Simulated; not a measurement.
# SrMg2In2Si2, a composed functional: a self-consistent calculation at fixed positions

Program: an electronic-structure code (development build), plane waves with its own PAW datasets. The cell is a known structure type with other elements put in, then strained and with its atoms displaced. It was generated, and needn't be a real material.

## Input

Lengths are in Å, energies in eV and positions fractional. Keys for the starting density, mixing and convergence are left out.

```yaml
crystal:
  lattice:
    - [2.509308, 4.283024, -0.016842]
    - [-2.405479, 4.223077, 0.017726]
    - [-2.505661, 1.388675, 9.405629]
  atoms:
    - { symbol: Sr, position: [0.041143, 0.91573, 0.019295] }
    - { symbol: Mg, position: [0.791791, 0.263501, 0.57454] }
    - { symbol: Mg, position: [0.110108, 0.728283, 0.405653] }
    - { symbol: In, position: [0.396844, 0.195646, 0.270293] }
    - { symbol: In, position: [0.552002, 0.833277, 0.730451] }
    - { symbol: Si, position: [0.748159, 0.459349, 0.28968] }
    - { symbol: Si, position: [0.220047, 0.596964, 0.717727] }
kpoints:
  mp_grid: { grid: [4, 5, 2], shift: [0.5, 0.5, 0.5] }
magnetization:
  spin_polarized: false
scf:
  occupations: { method: fermi_dirac }
  lower_state_search: "off"
hamiltonian:
  pseudopotentials: { kind: paw }
  xc: { exchange: { rpw86: 0.28, slater: 0.72 }, correlation: pbesol }
basis:
  ecutwfc: 420
```

## Result

- Free energy: -19447.1183 eV per cell, -2778.1598 eV per atom (its zero depends on the PAW datasets)
- Energy extrapolated to zero smearing: -19447.0458 eV per cell
- Valence electrons: 64
- k-points at the start of the run: 20
- Spin: not polarised

Electrons near each atom are the smooth valence density's integral over a sphere (radii in Å: Sr 1.40, Mg 1.40, In 1.40, Si 1.40). The spheres may overlap, only waves up to 11 Å⁻¹ are summed, and the values aren't ionic charges.

| Atom | Electrons |
|---|---|
| Sr 1 | 7.94 |
| Mg 2 | 8.90 |
| Mg 3 | 8.87 |
| In 4 | 11.52 |
| In 5 | 11.51 |
| Si 6 | 3.09 |
| Si 7 | 3.10 |

Long-wave Fourier components of the smooth valence density, as its integral over the cell times exp(-iG·r), in electrons:

| h k l | d, Å | Re | Im |
|---|---|---|---|
| 0 0 1 | 9.387 | -12.1 | -2.08 |
| 0 0 2 | 4.694 | -9.35 | -0.33 |
| 1 0 0 | 4.243 | -2.02 | -1.70 |
| 1 1 0 | 4.204 | 4.10 | 4.65 |
| 0 1 1 | 4.171 | -3.73 | 5.23 |
| 1 0 -1 | 4.126 | 12.2 | 0.24 |
| 1 1 1 | 4.071 | 9.99 | 0.07 |
| 0 1 0 | 4.020 | 7.73 | 2.97 |
| 1 0 1 | 3.650 | -10.5 | -7.80 |
| 1 1 -1 | 3.639 | -15.4 | -2.71 |
| 0 1 2 | 3.633 | -8.45 | -1.00 |
| 1 0 -2 | 3.438 | 11.7 | 0.83 |
| 1 1 2 | 3.394 | 13.6 | -0.38 |
| 0 1 -1 | 3.353 | 13.7 | 1.80 |

This state isn't known to be the ground state.
